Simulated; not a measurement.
# Ca2Ti2N4, a composed functional: a self-consistent calculation at fixed positions

Program: an electronic-structure code (development build), plane waves with its own PAW datasets. The cell is disordered. It was generated, and needn't be a real material.

## Input

Lengths are in Å, energies in eV and positions fractional. Keys for the starting density, mixing and convergence are left out.

```yaml
crystal:
  lattice:
    - [5.277053, -0.92016, -0.809903]
    - [0.533898, 4.320118, -0.542212]
    - [-0.608512, 0.475457, 5.166458]
  atoms:
    - { symbol: Ca, position: [0.366248, 0.132883, 0.680127] }
    - { symbol: Ca, position: [0.589332, 0.640629, 0.437924] }
    - { symbol: Ti, position: [0.959465, 0.938892, 0.911054] }
    - { symbol: Ti, position: [0.035592, 0.49033, 0.282086] }
    - { symbol: "N", position: [0.782292, 0.032883, 0.250082] }
    - { symbol: "N", position: [0.316172, 0.389798, 0.054059] }
    - { symbol: "N", position: [0.860943, 0.228882, 0.558699] }
    - { symbol: "N", position: [0.262447, 0.636701, 0.794496] }
kpoints:
  mp_grid: { grid: [4, 4, 4], shift: [0.5, 0.0, 0.0] }
magnetization:
  spin_polarized: false
scf:
  occupations: { method: methfessel_paxton, width: 0.072 }
  lower_state_search: "off"
hamiltonian:
  pseudopotentials: { kind: paw }
  xc: { exchange: r2scan, correlation: pbe }
basis:
  ecutwfc: 500
```

## Result

- Free energy: -10188.5367 eV per cell, -1273.5671 eV per atom (its zero depends on the PAW datasets)
- Energy extrapolated to zero smearing: -10188.5368 eV per cell
- Valence electrons: 64
- k-points at the start of the run: 32
- Spin: not polarised

Electrons near each atom are the smooth valence density's integral over a sphere (radii in Å: Ca 1.40, Ti 1.40, N 1.02). The spheres may overlap, only waves up to 11 Å⁻¹ are summed, and the values aren't ionic charges.

| Atom | Electrons |
|---|---|
| Ca 1 | 8.69 |
| Ca 2 | 8.72 |
| Ti 3 | 10.73 |
| Ti 4 | 10.81 |
| N 5 | 4.67 |
| N 6 | 4.69 |
| N 7 | 4.74 |
| N 8 | 4.68 |

Long-wave Fourier components of the smooth valence density, as its integral over the cell times exp(-iG·r), in electrons:

| h k l | d, Å | Re | Im |
|---|---|---|---|
| 1 0 0 | 5.201 | 8.77 | -2.21 |
| 0 0 1 | 5.011 | -2.74 | -0.36 |
| 0 1 0 | 4.377 | -1.74 | -1.42 |
| 1 0 -1 | 4.248 | 0.24 | -1.02 |
| 1 -1 0 | 3.426 | 5.02 | 7.72 |
| 0 1 -1 | 3.395 | 4.94 | -9.86 |
| 1 1 0 | 3.277 | -0.37 | 6.71 |
| 0 1 1 | 3.207 | 6.72 | 13.6 |
| 1 0 1 | 3.192 | 14.7 | -10.3 |
| 1 1 -1 | 3.067 | 5.48 | 6.54 |
| 1 -1 -1 | 3.031 | -2.23 | -5.82 |
| 1 -1 1 | 2.662 | 14.0 | 3.58 |
| 2 0 -1 | 2.627 | 10.1 | 8.57 |
| 2 0 0 | 2.600 | 5.01 | 7.41 |

This state isn't known to be the ground state.
